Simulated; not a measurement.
# Zr2, PBE: a self-consistent calculation at fixed positions

Program: an electronic-structure code (development build), plane waves with its own PAW datasets. The cell is a known structure type with other elements put in, then strained and with its atoms displaced. It was generated, and needn't be a real material.

## Input

Lengths are in Å, energies in eV and positions fractional. Keys for the starting density, mixing and convergence are left out.

```yaml
crystal:
  lattice:
    - [1.563205, 2.709451, -0.005461]
    - [-1.560348, 2.707801, -0.002853]
    - [-0.004135, -0.007609, 4.951287]
  atoms:
    - { symbol: Zr, position: [0.250148, 0.375741, 0.272833] }
    - { symbol: Zr, position: [0.57392, 0.655796, 0.734001] }
kpoints:
  mp_grid: { grid: [7, 7, 4], shift: [0.0, 0.0, 0.5] }
magnetization:
  spin_polarized: false
scf:
  occupations: { method: fermi_dirac }
  lower_state_search: "off"
hamiltonian:
  pseudopotentials: { kind: paw }
  xc: pbe
basis:
  ecutwfc: 420
```

## Result

- Free energy: -8367.3648 eV per cell, -4183.6824 eV per atom (its zero depends on the PAW datasets)
- Energy extrapolated to zero smearing: -8367.3311 eV per cell
- Valence electrons: 24
- k-points at the start of the run: 98
- Spin: not polarised

Electrons near each atom are the smooth valence density's integral over a sphere (radii in Å: Zr 1.40). The spheres may overlap, only waves up to 11 Å⁻¹ are summed, and the values aren't ionic charges.

| Atom | Electrons |
|---|---|
| Zr 1 | 10.25 |
| Zr 2 | 10.25 |

Long-wave Fourier components of the smooth valence density, as its integral over the cell times exp(-iG·r), in electrons:

| h k l | d, Å | Re | Im |
|---|---|---|---|
| 0 0 1 | 4.951 | -2.23 | 0.05 |
| 1 1 0 | 2.709 | -3.04 | -1.48 |
| 1 0 0 | 2.707 | -4.67 | -2.88 |
| 0 1 0 | 2.705 | -6.60 | 0.66 |
| 0 0 2 | 2.476 | -8.85 | 0.38 |
| 1 1 -1 | 2.379 | -6.85 | -3.52 |
| 1 0 -1 | 2.378 | 6.53 | 4.23 |
| 0 1 -1 | 2.374 | 7.16 | -0.56 |
| 0 1 1 | 2.374 | -5.79 | 0.70 |
| 1 1 1 | 2.373 | 7.59 | 3.50 |
| 1 0 1 | 2.372 | -5.71 | -3.35 |
| 1 1 -2 | 1.830 | 2.50 | 1.36 |
| 1 0 -2 | 1.830 | 1.43 | 0.97 |
| 0 1 -2 | 1.826 | 2.38 | -0.13 |

This state isn't known to be the ground state.
